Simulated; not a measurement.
# Cs3Os, r2SCAN +U with spin-orbit coupling: a self-consistent calculation at fixed positions

Program: an electronic-structure code (development build), plane waves with its own PAW datasets. The cell is a known structure type with other elements put in, at an estimated volume. It was generated, and needn't be a real material.

## Input

Lengths are in Å, energies in eV and positions fractional. Keys for the starting density, mixing and convergence are left out.

```yaml
crystal:
  lattice:
    - [5.180705, 0.0, 0.0]
    - [0.0, 5.180705, 0.0]
    - [0.0, 0.0, 5.180705]
  atoms:
    - { symbol: Cs, position: [0.0, 0.5, 0.5] }
    - { symbol: Cs, position: [0.5, 0.0, 0.5] }
    - { symbol: Cs, position: [0.5, 0.5, 0.0] }
    - { symbol: Os, position: [0.0, 0.0, 0.0] }
kpoints:
  mp_grid: { grid: [4, 4, 4], shift: [0.0, 0.0, 0.0] }
magnetization:
  noncollinear: true
  spin_orbit: true
scf:
  occupations: { method: fermi_dirac, width: 0.0173 }
hamiltonian:
  pseudopotentials: { kind: paw_fr }
  xc: r2scan
  hubbard:
    projectors: all-electron-ortho-atomic
    sites: [{ species: Os, l: d, u_eff: 4.34 }]
basis:
  ecutwfc: 500
```

## Result

- Free energy: -28384.3751 eV per cell, -7096.0938 eV per atom (its zero depends on the PAW datasets)
- Energy extrapolated to zero smearing: -28384.3732 eV per cell
- Valence electrons: 43
- k-points at the start of the run: 10
- Spin: spinor wavefunctions, with every site's spin moment under 0.01 μB

Electrons near each atom are the smooth valence density's integral over a sphere (radii in Å: Cs 1.40, Os 1.40). The spheres may overlap, only waves up to 11 Å⁻¹ are summed, and the values aren't ionic charges.

| Atom | Electrons |
|---|---|
| Cs 1 | 6.74 |
| Cs 2 | 6.74 |
| Cs 3 | 6.74 |
| Os 4 | 14.63 |

Eigenvalues of the Hubbard occupation matrices (spin and orbital together):

- Os 4 5d: 0.01 0.01 0.94 0.94 0.94 0.94 0.96 0.96 0.96 0.96

Long-wave Fourier components of the smooth valence density, as its integral over the cell times exp(-iG·r), in electrons:

| h k l | d, Å | Re | Im |
|---|---|---|---|
| 0 0 1 | 5.181 | 7.41 | 0.00 |
| 0 1 0 | 5.181 | 7.41 | 0.00 |
| 1 0 0 | 5.181 | 7.41 | 0.00 |
| 0 1 1 | 3.663 | 6.90 | 0.00 |
| 0 1 -1 | 3.663 | 6.90 | 0.00 |
| 1 0 1 | 3.663 | 6.90 | 0.00 |
| 1 0 -1 | 3.663 | 6.90 | 0.00 |
| 1 1 0 | 3.663 | 6.90 | 0.00 |
| 1 -1 0 | 3.663 | 6.90 | 0.00 |
| 1 1 1 | 2.991 | 17.8 | 0.00 |
| 1 1 -1 | 2.991 | 17.8 | 0.00 |
| 1 -1 1 | 2.991 | 17.8 | 0.00 |
| 1 -1 -1 | 2.991 | 17.8 | 0.00 |
| 0 0 2 | 2.590 | 14.0 | 0.00 |

A later search on this cell and these settings reached a lower state, so the state above isn't the ground state.
